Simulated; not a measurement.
# Se2CrAg, a composed functional: a self-consistent calculation at fixed positions

Program: an electronic-structure code (development build), plane waves with its own PAW datasets. The cell is a crystal's, with a point defect. It was generated, and needn't be a real material.

## Input

Lengths are in Å, energies in eV and positions fractional. Keys for the starting density, mixing and convergence are left out.

```yaml
crystal:
  lattice:
    - [1.806647, 3.130325, 0.001703]
    - [-1.800407, 3.126722, -0.002931]
    - [-1.793685, 1.03969, 6.872735]
  atoms:
    - { symbol: Se, position: [0.168506, 0.698282, 0.433964] }
    - { symbol: Cr, position: [0.028119, 0.977637, 0.998742], spin: 3.0 }
    - { symbol: Se, position: [0.283343, 0.442225, 0.795033] }
    - { symbol: Ag, position: [0.722006, 0.540395, 0.226306] }
kpoints:
  mp_grid: { grid: [4, 4, 2], shift: [0, 0, 0] }
magnetization:
  spin_polarized: true
scf:
  occupations: { method: fermi_dirac }
hamiltonian:
  pseudopotentials: { kind: paw }
  xc:
    exchange: pbe
    correlation: pbe
    exx: { coeff: 0.271, omega: 0.12 }
basis:
  ecutwfc: 420
```

## Result

The hybrid ran on the mesh above. Its free energy and density were then corrected to a 6×6×3 mesh, by adding the change that a PBE run showed between the two meshes.

- Free energy: -21911.1334 eV per cell, -5477.7833 eV per atom (its zero depends on the PAW datasets)
- Valence electrons: 65
- k-points at the start of the run: 20
- Spin: collinear
- Total spin moment of the cell: about 3.4 μB

Electrons near each atom are the smooth valence density's integral over a sphere (radii in Å: Se 1.40, Cr 1.40, Ag 1.40). The spheres may overlap, only waves up to 11 Å⁻¹ are summed, and the values aren't ionic charges. The spin moments are the program's own, from other spheres that don't overlap.

| Atom | Electrons | Spin moment, μB |
|---|---|---|
| Se 1 | 15.14 | -0.09 |
| Cr 2 | 13.29 | 3.33 |
| Se 3 | 15.14 | -0.23 |
| Ag 4 | 18.40 | -0.01 |

Long-wave Fourier components of the smooth valence density, as the integral over the cell of the density times exp(-iG·r), in electrons:

| h k l | d, Å | Re | Im |
|---|---|---|---|
| 0 0 1 | 6.875 | 5.98 | -8.94 |
| 0 0 2 | 3.438 | -4.98 | 11.2 |
| 1 1 0 | 3.093 | 14.2 | 5.89 |
| 1 0 0 | 3.093 | 10.2 | -9.41 |
| 0 1 1 | 3.086 | 19.1 | -4.90 |
| 1 1 1 | 2.994 | -17.3 | -10.0 |
| 1 0 -1 | 2.991 | -15.2 | 7.85 |
| 0 1 0 | 2.990 | -16.5 | 10.9 |
| 1 0 1 | 2.677 | 20.2 | 3.52 |
| 1 1 -1 | 2.675 | 19.8 | -2.85 |
| 0 1 2 | 2.668 | 20.7 | 3.88 |
| 0 1 -1 | 2.493 | -2.77 | -10.7 |
| 1 1 2 | 2.492 | 1.04 | 11.1 |
| 1 0 -2 | 2.490 | 0.39 | -12.4 |

This state isn't known to be the ground state. The atoms' spin moments are those before the correction to the finer mesh.
